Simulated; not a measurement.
# Se4Pd2O10, r2SCAN: a self-consistent calculation at fixed positions

Program: an electronic-structure code (development build), plane waves with its own PAW datasets. The cell is strained, with displaced atoms. It was generated, and needn't be a real material.

## Input

Lengths are in Å, energies in eV and positions fractional. Keys for the starting density, mixing and convergence are left out.

```yaml
crystal:
  lattice:
    - [0.02259, 5.638859, 0.037193]
    - [6.17147, -2.794606, 0.034363]
    - [2.183853, -0.036906, -6.956068]
  atoms:
    - { symbol: Se, position: [0.446339, 0.744664, 0.322701] }
    - { symbol: Se, position: [0.711745, 0.250848, 0.182702] }
    - { symbol: Se, position: [0.555941, 0.303335, 0.685858] }
    - { symbol: Se, position: [0.28148, 0.721705, 0.845277] }
    - { symbol: Pd, position: [0.049636, 0.030034, 0.496818] }
    - { symbol: Pd, position: [0.992502, 0.041573, 0.998599] }
    - { symbol: O, position: [0.69068, 0.755705, 0.488212] }
    - { symbol: O, position: [0.91471, 0.272197, 0.03254] }
    - { symbol: O, position: [0.387083, 0.290475, 0.466607] }
    - { symbol: O, position: [0.06505, 0.73314, 0.960165] }
    - { symbol: O, position: [0.472872, 0.993172, 0.257157] }
    - { symbol: O, position: [0.468703, 0.947206, 0.756683] }
    - { symbol: O, position: [0.618985, 0.731701, 0.112757] }
    - { symbol: O, position: [0.886834, 0.233191, 0.391461] }
    - { symbol: O, position: [0.354477, 0.295513, 0.877518] }
    - { symbol: O, position: [0.074021, 0.735224, 0.638874] }
kpoints:
  mp_grid: { grid: [4, 3, 3], shift: [0.0, 0.0, 0.5] }
magnetization:
  spin_polarized: false
scf:
  occupations: { method: fermi_dirac }
  lower_state_search: "off"
hamiltonian:
  pseudopotentials: { kind: paw }
  xc: r2scan
basis:
  ecutwfc: 500
```

## Result

- Free energy: -41546.0765 eV per cell, -2596.6298 eV per atom (its zero depends on the PAW datasets)
- Energy extrapolated to zero smearing: -41546.0458 eV per cell
- Valence electrons: 160
- k-points at the start of the run: 19
- Spin: not polarised

Electrons near each atom are the smooth valence density's integral over a sphere (radii in Å: Se 1.40, Pd 1.40, O 0.95). The spheres may overlap, only waves up to 11 Å⁻¹ are summed, and the values aren't ionic charges.

| Atom | Electrons |
|---|---|
| Se 1 | 16.54 |
| Se 2 | 17.34 |
| Se 3 | 15.23 |
| Se 4 | 18.40 |
| Pd 5 | 17.51 |
| Pd 6 | 17.34 |
| O 7 | 5.62 |
| O 8 | 6.08 |
| O 9 | 5.62 |
| O 10 | 5.98 |
| O 11 | 6.17 |
| O 12 | 6.24 |
| O 13 | 5.57 |
| O 14 | 5.72 |
| O 15 | 5.63 |
| O 16 | 5.63 |

Long-wave Fourier components of the smooth valence density, as its integral over the cell times exp(-iG·r), in electrons:

| h k l | d, Å | Re | Im |
|---|---|---|---|
| 0 0 1 | 6.974 | 2.08 | -1.33 |
| 0 1 0 | 5.915 | 29.1 | -3.77 |
| 0 1 1 | 5.344 | -6.36 | -6.26 |
| 1 0 0 | 5.113 | -6.70 | -3.21 |
| 1 -1 0 | 5.067 | -4.34 | 3.77 |
| 1 -1 -1 | 4.395 | -40.0 | 4.60 |
| 1 0 1 | 4.368 | 35.0 | 3.79 |
| 0 1 -1 | 3.975 | 2.88 | 7.15 |
| 1 0 -1 | 3.916 | -11.7 | -2.01 |
| 1 -1 1 | 3.857 | 10.5 | 11.3 |
| 0 0 2 | 3.487 | 7.96 | 7.61 |
| 0 1 2 | 3.480 | -3.15 | -2.57 |
| 1 1 0 | 3.249 | 43.7 | -7.25 |
| 1 1 1 | 3.248 | -15.8 | 4.76 |

This state isn't known to be the ground state.
